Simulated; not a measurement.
# Ga2SiMn3Dy3, a composed functional +U: a self-consistent calculation at fixed positions

Program: an electronic-structure code (development build), plane waves with its own PAW datasets. The cell is strained, with displaced atoms. It was generated, and needn't be a real material.

## Input

Lengths are in Å, energies in eV and positions fractional. Keys for the starting density, mixing and convergence are left out.

```yaml
crystal:
  lattice:
    - [7.143888, 0.050918, -0.083819]
    - [-3.527848, 6.10937, 0.079024]
    - [-0.051172, 0.026164, 4.276739]
  atoms:
    - { symbol: Ga, position: [0.315086, 0.627467, 0.937023] }
    - { symbol: Ga, position: [0.675456, 0.326254, 0.920622] }
    - { symbol: Si, position: [0.00936, 0.955765, 0.522363] }
    - { symbol: Mn, position: [0.31584, 0.033749, 0.994775] }
    - { symbol: Mn, position: [0.809368, 0.741932, 0.016268] }
    - { symbol: Mn, position: [0.984516, 0.265452, 0.016928] }
    - { symbol: Dy, position: [0.553758, 0.99948, 0.506895] }
    - { symbol: Dy, position: [0.416828, 0.397689, 0.514424] }
    - { symbol: Dy, position: [0.015721, 0.586468, 0.520753] }
kpoints:
  mp_grid: { grid: [3, 3, 4], shift: [0.5, 0.0, 0.0] }
magnetization:
  spin_polarized: false
scf:
  occupations: { method: fermi_dirac, width: 0.0392 }
  lower_state_search: standard
hamiltonian:
  pseudopotentials: { kind: paw }
  xc:
    exchange: { pbe: { weight: 1.0, kappa: 0.896, mu: 0.1053 } }
    correlation: pbe
  hubbard:
    projectors: all-electron-ortho-atomic
    sites: [{ species: Ga, l: d, u_eff: 9.76 }]
basis:
  ecutwfc: 420
```

## Result

- Free energy: -51012.2432 eV per cell, -5668.0270 eV per atom (its zero depends on the PAW datasets)
- Energy extrapolated to zero smearing: -51011.9511 eV per cell
- Valence electrons: 135
- k-points at the start of the run: 19
- Spin: not polarised

Electrons near each atom are the smooth valence density's integral over a sphere (radii in Å: Ga 1.40, Si 1.40, Mn 1.40, Dy 1.40). The spheres may overlap, only waves up to 11 Å⁻¹ are summed, and the values aren't ionic charges.

| Atom | Electrons |
|---|---|
| Ga 1 | 12.16 |
| Ga 2 | 12.42 |
| Si 3 | 3.15 |
| Mn 4 | 14.32 |
| Mn 5 | 14.17 |
| Mn 6 | 14.19 |
| Dy 7 | 17.95 |
| Dy 8 | 17.92 |
| Dy 9 | 18.04 |

Eigenvalues of the Hubbard occupation matrices (for one spin):

- Ga 1 3d: 1.00 1.00 1.00 1.00 1.00
- Ga 2 3d: 1.00 1.00 1.00 1.00 1.00

Long-wave Fourier components of the smooth valence density, as its integral over the cell times exp(-iG·r), in electrons:

| h k l | d, Å | Re | Im |
|---|---|---|---|
| 1 0 0 | 6.212 | -8.25 | -3.63 |
| 0 1 0 | 6.134 | -11.0 | -5.39 |
| 1 -1 0 | 6.133 | -16.5 | -9.08 |
| 0 0 1 | 4.276 | 7.78 | 11.6 |
| 1 1 0 | 3.571 | -16.0 | 12.9 |
| 2 -1 0 | 3.571 | 1.51 | 4.08 |
| 1 -1 -1 | 3.552 | 5.48 | 6.12 |
| 1 0 -1 | 3.546 | 11.7 | 9.54 |
| 0 1 1 | 3.528 | 7.93 | -8.92 |
| 1 -2 0 | 3.527 | -11.4 | -4.66 |
| 1 0 1 | 3.498 | 14.5 | -0.69 |
| 0 1 -1 | 3.487 | 5.38 | 3.24 |
| 1 -1 1 | 3.464 | 9.83 | -5.68 |
| 2 0 0 | 3.106 | 14.2 | 16.9 |

This state isn't known to be the ground state.
